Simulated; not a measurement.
# Er4InSn4Ni2, PBE: a self-consistent calculation at fixed positions

Program: an electronic-structure code (development build), plane waves with its own PAW datasets. The cell is disordered. It was generated, and needn't be a real material.

## Input

Lengths are in Å, energies in eV and positions fractional. Keys for the starting density, mixing and convergence are left out.

```yaml
crystal:
  lattice:
    - [6.113541, 0.175876, 0.573826]
    - [0.593314, 6.928772, 0.426801]
    - [0.598447, 0.976056, 6.364506]
  atoms:
    - { symbol: Er, position: [0.752241, 0.485275, 0.377188] }
    - { symbol: Er, position: [0.040259, 0.171758, 0.707196] }
    - { symbol: Er, position: [0.499402, 0.268124, 0.850101] }
    - { symbol: Er, position: [0.110228, 0.803707, 0.365971] }
    - { symbol: In, position: [0.817892, 0.13533, 0.164699] }
    - { symbol: Sn, position: [0.689612, 0.95215, 0.611093] }
    - { symbol: Sn, position: [0.378024, 0.693597, 0.710636] }
    - { symbol: Sn, position: [0.394132, 0.23008, 0.326998] }
    - { symbol: Sn, position: [0.889067, 0.796636, 0.989234] }
    - { symbol: Ni, position: [0.189656, 0.517746, 0.090202] }
    - { symbol: Ni, position: [0.464665, 0.851408, 0.006065] }
kpoints:
  mp_grid: { grid: [3, 3, 3], shift: [0.0, 0.5, 0.5] }
magnetization:
  spin_polarized: false
scf:
  occupations: { method: fermi_dirac }
  lower_state_search: "off"
hamiltonian:
  pseudopotentials: { kind: paw }
  xc: pbe
basis:
  ecutwfc: 420
```

## Result

- Free energy: -89717.8562 eV per cell, -8156.1687 eV per atom (its zero depends on the PAW datasets)
- Energy extrapolated to zero smearing: -89716.7615 eV per cell
- Valence electrons: 193
- k-points at the start of the run: 14
- Spin: not polarised

Electrons near each atom are the smooth valence density's integral over a sphere (radii in Å: Er 1.40, In 1.40, Sn 1.40, Ni 1.38). The spheres may overlap, only waves up to 11 Å⁻¹ are summed, and the values aren't ionic charges.

| Atom | Electrons |
|---|---|
| Er 1 | 20.08 |
| Er 2 | 20.14 |
| Er 3 | 20.16 |
| Er 4 | 20.10 |
| In 5 | 11.74 |
| Sn 6 | 12.52 |
| Sn 7 | 12.48 |
| Sn 8 | 12.44 |
| Sn 9 | 12.47 |
| Ni 10 | 17.56 |
| Ni 11 | 17.52 |

Long-wave Fourier components of the smooth valence density, as its integral over the cell times exp(-iG·r), in electrons:

| h k l | d, Å | Re | Im |
|---|---|---|---|
| 0 1 0 | 6.777 | 7.35 | 1.34 |
| 0 0 1 | 6.221 | 10.2 | -3.30 |
| 1 0 0 | 6.013 | -4.25 | -3.91 |
| 0 1 1 | 5.124 | 14.5 | 24.0 |
| 1 0 1 | 4.739 | -13.2 | -27.8 |
| 1 1 0 | 4.691 | 13.2 | 16.9 |
| 1 1 1 | 4.352 | -2.00 | 21.4 |
| 1 -1 0 | 4.327 | -8.03 | -0.24 |
| 0 1 -1 | 4.184 | -13.5 | -14.1 |
| 1 0 -1 | 4.002 | -17.5 | 4.64 |
| 1 -1 -1 | 3.565 | 19.1 | 6.18 |
| 1 -1 1 | 3.539 | -36.3 | 39.5 |
| 0 2 0 | 3.388 | -27.6 | 7.38 |
| 1 1 -1 | 3.338 | -23.3 | 20.2 |

This state isn't known to be the ground state.
